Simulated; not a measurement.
# Bi2Gd2Tm2, a composed functional: a self-consistent calculation at fixed positions

Program: an electronic-structure code (development build), plane waves with its own PAW datasets. The cell is a known structure type with other elements put in, at an estimated volume. It was generated, and needn't be a real material.

## Input

Lengths are in Å, energies in eV and positions fractional. Keys for the starting density, mixing and convergence are left out.

```yaml
crystal:
  lattice:
    - [4.214208, 0.0, 0.0]
    - [0.0, 4.214208, 0.0]
    - [0.0, 0.0, 8.9166]
  atoms:
    - { symbol: Bi, position: [0.0, 0.0, 0.0] }
    - { symbol: Bi, position: [0.5, 0.5, 0.0] }
    - { symbol: Gd, position: [0.0, 0.5, 0.28294] }
    - { symbol: Gd, position: [0.5, 0.0, 0.71706] }
    - { symbol: Tm, position: [0.0, 0.5, 0.6271] }
    - { symbol: Tm, position: [0.5, 0.0, 0.3729] }
kpoints:
  mp_grid: { grid: [4, 4, 2], shift: [0.0, 0.0, 0.5] }
magnetization:
  spin_polarized: false
scf:
  occupations: { method: fermi_dirac }
hamiltonian:
  pseudopotentials: { kind: paw }
  xc: { exchange: r2scan, correlation: pbe }
basis:
  ecutwfc: 500
```

## Result

- Free energy: -69331.1138 eV per cell, -11555.1856 eV per atom (its zero depends on the PAW datasets)
- Energy extrapolated to zero smearing: -69330.8039 eV per cell
- Valence electrons: 112
- k-points at the start of the run: 16 (the crystal's symmetry wasn't imposed)
- Spin: not polarised

Electrons near each atom are the smooth valence density's integral over a sphere (radii in Å: Bi 1.40, Gd 1.40, Tm 1.40). The spheres may overlap, only waves up to 11 Å⁻¹ are summed, and the values aren't ionic charges.

| Atom | Electrons |
|---|---|
| Bi 1 | 13.07 |
| Bi 2 | 13.07 |
| Gd 3 | 16.09 |
| Gd 4 | 16.09 |
| Tm 5 | 21.03 |
| Tm 6 | 21.03 |

Long-wave Fourier components of the smooth valence density, as its integral over the cell times exp(-iG·r), in electrons:

| h k l | d, Å | Re | Im |
|---|---|---|---|
| 0 0 1 | 8.917 | -9.71 | 0.00 |
| 0 0 2 | 4.458 | -4.01 | 0.00 |
| 0 1 1 | 3.810 | 0.00 | -0.83 |
| 0 1 -1 | 3.810 | 0.00 | 0.83 |
| 1 0 1 | 3.810 | 0.00 | 0.83 |
| 1 0 -1 | 3.810 | 0.00 | -0.83 |
| 0 1 2 | 3.063 | 0.01 | 23.4 |
| 0 1 -2 | 3.063 | -0.01 | -23.4 |
| 1 0 2 | 3.063 | 0.01 | -23.4 |
| 1 0 -2 | 3.063 | -0.01 | 23.4 |
| 1 1 0 | 2.980 | -36.2 | 0.00 |
| 1 -1 0 | 2.980 | -36.2 | 0.01 |
| 0 0 3 | 2.972 | 50.7 | 0.00 |
| 1 1 1 | 2.826 | 40.0 | 0.00 |

This state isn't known to be the ground state.
